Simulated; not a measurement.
# Te2Ho2, r2SCAN: a self-consistent calculation at fixed positions

Program: an electronic-structure code (development build), plane waves with its own PAW datasets. The system is an isolated atom, molecule or cluster in a periodic box.

## Input

Lengths are in Å, energies in eV and positions fractional. Keys for the starting density, mixing and convergence are left out.

```yaml
crystal:
  lattice:
    - [11.420959, 0.0, 0.0]
    - [0.0, 10.621218, 0.0]
    - [0.0, 0.0, 9.8883]
  atoms:
    - { symbol: Te, position: [0.389153137, 0.62510045, 0.402686998] }
    - { symbol: Ho, position: [0.348647594, 0.401437219, 0.578924621], spin: 4 }
    - { symbol: Te, position: [0.608393378, 0.37489955, 0.597313002] }
    - { symbol: Ho, position: [0.651352406, 0.599784762, 0.42040443], spin: 4 }
kpoints:
  mp_grid: { grid: [1, 1, 1], shift: [0.0, 0.0, 0.0] }
magnetization:
  spin_polarized: true
scf:
  occupations: { method: fermi_dirac, width: 0.0814 }
hamiltonian:
  pseudopotentials: { kind: paw }
  xc: r2scan
basis:
  ecutwfc: 500
```

## Result

- Free energy: -36653.8444 eV per cell, -9163.4611 eV per atom (its zero depends on the PAW datasets)
- Energy extrapolated to zero smearing: -36653.7698 eV per cell
- Valence electrons: 74
- k-points at the start of the run: 1
- Spin: collinear
- Total spin moment of the cell: about 7.0 μB

Electrons near each atom are the smooth valence density's integral over a sphere (radii in Å: Te 1.40, Ho 1.40). The spheres may overlap, only waves up to 11 Å⁻¹ are summed, and the values aren't ionic charges. The spin moments are the program's own, from other spheres that don't overlap.

| Atom | Electrons | Spin moment, μB |
|---|---|---|
| Te 1 | 14.15 | -0.03 |
| Ho 2 | 18.87 | 3.26 |
| Te 3 | 14.15 | -0.03 |
| Ho 4 | 18.82 | 3.33 |

Long-wave Fourier components of the smooth valence density, as its integral over the cell times exp(-iG·r), in electrons:

| h k l | d, Å | Re | Im |
|---|---|---|---|
| 1 0 0 | 11.421 | -47.4 | -0.09 |
| 0 1 0 | 10.621 | -54.0 | 0.21 |
| 0 0 1 | 9.888 | -59.7 | -0.13 |
| 1 1 0 | 7.778 | 30.1 | 0.25 |
| 1 -1 0 | 7.778 | 38.6 | 0.10 |
| 1 0 1 | 7.476 | 41.7 | 0.08 |
| 1 0 -1 | 7.476 | 34.5 | 0.23 |
| 0 1 1 | 7.237 | 66.2 | -0.07 |
| 0 1 -1 | 7.237 | 21.6 | -0.17 |
| 1 1 1 | 6.113 | -41.9 | -0.16 |
| 1 1 -1 | 6.113 | -4.52 | -0.36 |
| 1 -1 1 | 6.113 | -21.6 | -0.12 |
| 1 -1 -1 | 6.113 | -43.0 | -0.17 |
| 2 0 0 | 5.710 | -5.85 | 0.14 |

This state isn't known to be the ground state.
